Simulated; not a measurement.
# Rh3BTb, r2SCAN: a self-consistent calculation at fixed positions

Program: an electronic-structure code (development build), plane waves with its own PAW datasets. The cell is strained, with displaced atoms. It was generated, and needn't be a real material.

## Input

Lengths are in Å, energies in eV and positions fractional. Keys for the starting density, mixing and convergence are left out.

```yaml
crystal:
  lattice:
    - [4.186041, -0.002836, -0.001866]
    - [-0.002836, 4.17236, 0.001409]
    - [-0.001866, 0.001409, 4.178155]
  atoms:
    - { symbol: Rh, position: [0.035321, 0.486324, 0.514536] }
    - { symbol: Rh, position: [0.481409, 0.02621, 0.564677] }
    - { symbol: Rh, position: [0.485949, 0.467408, 0.053307] }
    - { symbol: B, position: [0.525634, 0.472584, 0.563839] }
    - { symbol: Tb, position: [0.034017, 0.005911, 0.981102] }
kpoints:
  mp_grid: { grid: [4, 4, 4], shift: [0.5, 0.5, 0.0] }
magnetization:
  spin_polarized: false
scf:
  occupations: { method: fermi_dirac }
  lower_state_search: standard
hamiltonian:
  pseudopotentials: { kind: paw }
  xc: r2scan
basis:
  ecutwfc: 500
```

## Result

- Free energy: -29356.4526 eV per cell, -5871.2905 eV per atom (its zero depends on the PAW datasets)
- Energy extrapolated to zero smearing: -29356.3886 eV per cell
- Valence electrons: 73
- k-points at the start of the run: 32
- Spin: not polarised

Electrons near each atom are the smooth valence density's integral over a sphere (radii in Å: Rh 1.40, B 1.15, Tb 1.40). The spheres may overlap, only waves up to 11 Å⁻¹ are summed, and the values aren't ionic charges.

| Atom | Electrons |
|---|---|
| Rh 1 | 16.56 |
| Rh 2 | 16.70 |
| Rh 3 | 16.57 |
| B 4 | 3.58 |
| Tb 5 | 17.02 |

Long-wave Fourier components of the smooth valence density, as its integral over the cell times exp(-iG·r), in electrons:

| h k l | d, Å | Re | Im |
|---|---|---|---|
| 1 0 0 | 4.186 | -1.48 | -8.40 |
| 0 0 1 | 4.178 | -0.52 | 4.59 |
| 0 1 0 | 4.172 | -0.82 | -6.94 |
| 1 0 -1 | 2.958 | 1.05 | -1.11 |
| 1 -1 0 | 2.957 | 2.73 | -3.46 |
| 1 0 1 | 2.956 | 2.27 | 1.04 |
| 0 1 1 | 2.953 | 3.85 | 7.72 |
| 1 1 0 | 2.953 | 1.42 | 2.20 |
| 0 1 -1 | 2.951 | 3.40 | -7.15 |
| 1 -1 -1 | 2.415 | 31.6 | 2.70 |
| 1 -1 1 | 2.413 | 33.1 | -8.10 |
| 1 1 -1 | 2.412 | 31.6 | 3.86 |
| 1 1 1 | 2.411 | 33.2 | -7.04 |
| 2 0 0 | 2.093 | 28.3 | -3.74 |

This state isn't known to be the ground state.
